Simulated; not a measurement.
# Ba2Hg, a composed functional: a self-consistent calculation at fixed positions

Program: an electronic-structure code (development build), plane waves with its own PAW datasets. The cell matches entry 1542139 of the Crystallography Open Database, at 0.996 times its volume per atom.

## Input

Lengths are in Å, energies in eV and positions fractional. Keys for the starting density, mixing and convergence are left out.

```yaml
crystal:
  lattice:
    - [0.0, 4.194297, 0.0]
    - [4.194297, 0.0, 0.0]
    - [2.097148, 2.097148, -7.584687]
  atoms:
    - { symbol: Ba, position: [0.37, 0.37, 0.26] }
    - { symbol: Ba, position: [0.63, 0.63, 0.74] }
    - { symbol: Hg, position: [0.0, 0.0, 0.0] }
kpoints:
  mp_grid: { grid: [3, 3, 1], shift: [0, 0, 0] }
magnetization:
  spin_polarized: false
scf:
  occupations: { method: fermi_dirac }
hamiltonian:
  pseudopotentials: { kind: paw }
  xc:
    exchange: pbe
    correlation: pbe
    exx: [{ coeff: 0.395, omega: 0.509 }, { coeff: 0.136 }]
basis:
  ecutwfc: 420
```

## Result

The hybrid ran on the mesh above. Its free energy and density were then corrected to a 5×5×3 mesh, by adding the change that a PBE run showed between the two meshes.

- Free energy: -25730.9764 eV per cell, -8576.9921 eV per atom (its zero depends on the PAW datasets)
- Valence electrons: 40
- k-points at the start of the run: 4
- Spin: not polarised

Electrons near each atom are the smooth valence density's integral over a sphere (radii in Å: Ba 1.40, Hg 1.40). The spheres may overlap, only waves up to 11 Å⁻¹ are summed, and the values aren't ionic charges.

| Atom | Electrons |
|---|---|
| Ba 1 | 7.34 |
| Ba 2 | 7.34 |
| Hg 3 | 18.60 |

Long-wave Fourier components of the smooth valence density, as its integral over the cell times exp(-iG·r), in electrons:

| h k l | d, Å | Re | Im |
|---|---|---|---|
| 0 0 1 | 7.585 | 17.5 | 0.00 |
| 1 0 1 | 4.043 | 8.23 | 0.00 |
| 0 1 0 | 4.043 | 8.19 | 0.00 |
| 0 1 1 | 4.043 | 8.23 | 0.00 |
| 1 0 0 | 4.043 | 8.19 | 0.00 |
| 0 0 2 | 3.792 | 5.32 | 0.00 |
| 0 1 2 | 3.228 | 19.1 | 0.00 |
| 1 0 2 | 3.228 | 19.1 | 0.00 |
| 0 1 -1 | 3.228 | 19.1 | 0.00 |
| 1 0 -1 | 3.228 | 19.1 | 0.00 |
| 1 -1 0 | 2.966 | 19.1 | 0.00 |
| 1 1 1 | 2.966 | 19.0 | 0.00 |
| 1 1 2 | 2.762 | 11.1 | 0.00 |
| 1 1 0 | 2.762 | 11.0 | 0.00 |

This state isn't known to be the ground state.
